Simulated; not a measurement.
# Cs2NaVCl6, PBE: a self-consistent calculation at fixed positions

Program: an electronic-structure code (development build), plane waves with its own PAW datasets. The cell is a slab in vacuum. It was generated, and needn't be a real material.

## Input

Lengths are in Å, energies in eV and positions fractional. Keys for the starting density, mixing and convergence are left out.

```yaml
crystal:
  lattice:
    - [7.233865, 0.0, 0.0]
    - [3.635515, 6.3117, 0.0]
    - [0.0, 0.0, 17.634965]
  atoms:
    - { symbol: Cs, position: [0.300202, 0.294962, 0.046018] }
    - { symbol: Cs, position: [0.973659, 0.950189, 0.209048] }
    - { symbol: Na, position: [0.640713, 0.61897, 0.126505] }
    - { symbol: V, position: [0.331233, 0.261344, 0.299709] }
    - { symbol: Cl, position: [0.00506, 0.435153, 0.218658] }
    - { symbol: Cl, position: [0.803252, 0.80481, 0.038025] }
    - { symbol: Cl, position: [0.269375, 0.809032, 0.036801] }
    - { symbol: Cl, position: [0.467919, 0.434103, 0.223985] }
    - { symbol: Cl, position: [0.465953, 0.969714, 0.215164] }
    - { symbol: Cl, position: [0.807528, 0.270567, 0.03872] }
kpoints:
  mp_grid: { grid: [3, 3, 1], shift: [0.0, 0.0, 0.0] }
magnetization:
  spin_polarized: false
scf:
  occupations: { method: fermi_dirac }
  lower_state_search: "off"
hamiltonian:
  pseudopotentials: { kind: paw }
  xc: pbe
basis:
  ecutwfc: 420
```

## Result

- Free energy: -22227.1574 eV per cell, -2222.7157 eV per atom (its zero depends on the PAW datasets)
- Energy extrapolated to zero smearing: -22226.8745 eV per cell
- Valence electrons: 82
- k-points at the start of the run: 5
- Spin: not polarised

Electrons near each atom are the smooth valence density's integral over a sphere (radii in Å: Cs 1.40, Na 1.40, V 1.40, Cl 1.28). The spheres may overlap, only waves up to 11 Å⁻¹ are summed, and the values aren't ionic charges.

| Atom | Electrons |
|---|---|
| Cs 1 | 6.68 |
| Cs 2 | 6.68 |
| Na 3 | 8.30 |
| V 4 | 11.79 |
| Cl 5 | 6.18 |
| Cl 6 | 6.10 |
| Cl 7 | 6.09 |
| Cl 8 | 6.20 |
| Cl 9 | 6.20 |
| Cl 10 | 6.10 |

Long-wave Fourier components of the smooth valence density, as the integral over the cell of the density times exp(-iG·r), in electrons:

| h k l | d, Å | Re | Im |
|---|---|---|---|
| 0 0 1 | 17.635 | 37.2 | -54.2 |
| 0 0 2 | 8.818 | -10.7 | -26.0 |
| 0 1 0 | 6.312 | -3.97 | -8.33 |
| 1 1 0 | 6.284 | -9.70 | 1.81 |
| 1 0 0 | 6.268 | -8.47 | -5.95 |
| 0 1 1 | 5.943 | -10.3 | 10.1 |
| 0 1 -1 | 5.943 | 7.63 | 2.52 |
| 1 1 1 | 5.920 | 5.69 | 4.38 |
| 1 1 -1 | 5.920 | 0.60 | -15.2 |
| 1 0 1 | 5.906 | -6.74 | 14.3 |
| 1 0 -1 | 5.906 | 6.87 | -1.61 |
| 0 0 3 | 5.878 | 6.67 | 4.12 |
| 0 1 2 | 5.132 | 12.2 | 13.2 |
| 0 1 -2 | 5.132 | -8.20 | 6.87 |

This state isn't known to be the ground state.
